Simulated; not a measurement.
# K2Cu2O4, r2SCAN +U: a self-consistent calculation at fixed positions

Program: an electronic-structure code (development build), plane waves with its own PAW datasets. The cell matches entry 1527505 of the Crystallography Open Database, at 1.004 times its volume per atom.

## Input

Lengths are in Å, energies in eV and positions fractional. Keys for the starting density, mixing and convergence are left out.

```yaml
crystal:
  lattice:
    - [2.18771355, 5.88229616, 0.0]
    - [2.18771355, -5.88229616, 0.0]
    - [0.0, 0.0, -5.42673109]
  atoms:
    - { symbol: K, position: [0.3, 0.7, 0.75] }
    - { symbol: K, position: [0.7, 0.3, 0.25] }
    - { symbol: Cu, position: [0.0, 0.0, 0.75] }
    - { symbol: Cu, position: [0.0, 0.0, 0.25] }
    - { symbol: O, position: [0.106, 0.894, 0.0] }
    - { symbol: O, position: [0.894, 0.106, 0.5] }
    - { symbol: O, position: [0.894, 0.106, 0.0] }
    - { symbol: O, position: [0.106, 0.894, 0.5] }
kpoints:
  mp_grid: { grid: [5, 5, 4], shift: [0.5, 0.5, 0.5] }
magnetization:
  spin_polarized: true
scf:
  occupations: { method: fermi_dirac }
hamiltonian:
  pseudopotentials: { kind: paw }
  xc: r2scan
  hubbard:
    projectors: all-electron-ortho-atomic
    sites: [{ species: Cu, l: d, u: 7.24, j: 0.62 }]
basis:
  ecutwfc: 500
```

## Result

- Free energy: -18616.8630 eV per cell, -2327.1079 eV per atom (its zero depends on the PAW datasets)
- Energy extrapolated to zero smearing: -18616.8627 eV per cell
- Valence electrons: 80
- k-points at the start of the run: 18
- Spin: collinear, with every site's spin moment under 0.01 μB

Electrons near each atom are the smooth valence density's integral over a sphere (radii in Å: K 1.40, Cu 1.40, O 0.95). The spheres may overlap, only waves up to 11 Å⁻¹ are summed, and the values aren't ionic charges.

| Atom | Electrons |
|---|---|
| K 1 | 7.87 |
| K 2 | 7.87 |
| Cu 3 | 19.76 |
| Cu 4 | 19.76 |
| O 5 | 5.63 |
| O 6 | 5.63 |
| O 7 | 5.63 |
| O 8 | 5.63 |

Long-wave Fourier components of the smooth valence density, as its integral over the cell times exp(-iG·r), in electrons:

| h k l | d, Å | Re | Im |
|---|---|---|---|
| 1 -1 0 | 5.882 | 28.2 | 0.00 |
| 0 1 0 | 4.101 | 44.7 | 0.00 |
| 1 0 0 | 4.101 | 44.7 | 0.00 |
| 1 -1 1 | 3.989 | -7.35 | 0.00 |
| 1 -1 -1 | 3.989 | 7.35 | 0.00 |
| 0 1 1 | 3.272 | -10.4 | 0.00 |
| 0 1 -1 | 3.272 | 10.4 | 0.00 |
| 1 0 1 | 3.272 | 10.4 | 0.00 |
| 1 0 -1 | 3.272 | -10.4 | 0.00 |
| 2 -2 0 | 2.941 | 15.6 | 0.00 |
| 1 -2 0 | 2.920 | 29.1 | 0.00 |
| 2 -1 0 | 2.920 | 29.1 | 0.00 |
| 0 0 2 | 2.713 | -19.8 | 0.00 |
| 2 -2 1 | 2.586 | 8.30 | 0.00 |

This state isn't known to be the ground state.
